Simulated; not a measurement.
# K4Ag2Sb2, r2SCAN: a self-consistent calculation at fixed positions

Program: an electronic-structure code (development build), plane waves with its own PAW datasets. The cell is a known structure type with other elements put in, at an estimated volume, with no exact symmetry. It was generated, and needn't be a real material.

## Input

Lengths are in Å, energies in eV and positions fractional. Keys for the starting density, mixing and convergence are left out.

```yaml
crystal:
  lattice:
    - [5.21993012, 3.95833397, -0.06490736]
    - [5.44271296, -4.23889551, 0.0054815]
    - [0.03574649, 0.05332216, -6.11987036]
  atoms:
    - { symbol: K, position: [0.674754, 0.980267, 0.754267] }
    - { symbol: K, position: [0.318605, 0.020207, 0.26188] }
    - { symbol: K, position: [0.974353, 0.675128, 0.23839] }
    - { symbol: K, position: [0.025315, 0.319212, 0.742085] }
    - { symbol: Ag, position: [0.492527, 0.505933, 0.99402] }
    - { symbol: Ag, position: [0.492428, 0.499157, 0.49889] }
    - { symbol: Sb, position: [0.226949, 0.773069, 0.737048] }
    - { symbol: Sb, position: [0.75865, 0.239718, 0.253647] }
kpoints:
  mp_grid: { grid: [3, 3, 3], shift: [0.5, 0.5, 0.0] }
magnetization:
  spin_polarized: false
scf:
  occupations: { method: fermi_dirac }
  lower_state_search: "off"
hamiltonian:
  pseudopotentials: { kind: paw }
  xc: r2scan
basis:
  ecutwfc: 500
```

## Result

- Free energy: -34379.9815 eV per cell, -4297.4977 eV per atom (its zero depends on the PAW datasets)
- Energy extrapolated to zero smearing: -34379.9814 eV per cell
- Valence electrons: 104
- k-points at the start of the run: 14
- Spin: not polarised

Electrons near each atom are the smooth valence density's integral over a sphere (radii in Å: K 1.40, Ag 1.40, Sb 1.40). The spheres may overlap, only waves up to 11 Å⁻¹ are summed, and the values aren't ionic charges.

| Atom | Electrons |
|---|---|
| K 1 | 7.84 |
| K 2 | 7.84 |
| K 3 | 7.83 |
| K 4 | 7.83 |
| Ag 5 | 18.06 |
| Ag 6 | 18.14 |
| Sb 7 | 13.21 |
| Sb 8 | 13.21 |

Long-wave Fourier components of the smooth valence density, as the integral over the cell of the density times exp(-iG·r), in electrons:

| h k l | d, Å | Re | Im |
|---|---|---|---|
| 0 1 0 | 6.666 | -23.4 | 0.30 |
| 1 0 0 | 6.329 | -23.4 | -1.63 |
| 0 0 1 | 6.119 | -1.57 | 0.51 |
| 1 1 0 | 5.325 | 42.4 | 0.86 |
| 0 1 -1 | 4.523 | 12.6 | 0.12 |
| 0 1 1 | 4.492 | -13.6 | 1.48 |
| 1 0 1 | 4.446 | 13.6 | 1.74 |
| 1 0 -1 | 4.354 | -13.2 | 1.08 |
| 1 -1 0 | 4.094 | 0.56 | 0.00 |
| 1 1 1 | 4.041 | -1.20 | 0.91 |
| 1 1 -1 | 3.993 | -0.92 | 0.11 |
| 1 -1 1 | 3.431 | -16.3 | 1.40 |
| 1 -1 -1 | 3.375 | 18.1 | -0.06 |
| 0 2 0 | 3.333 | 12.2 | 0.38 |

This state isn't known to be the ground state.
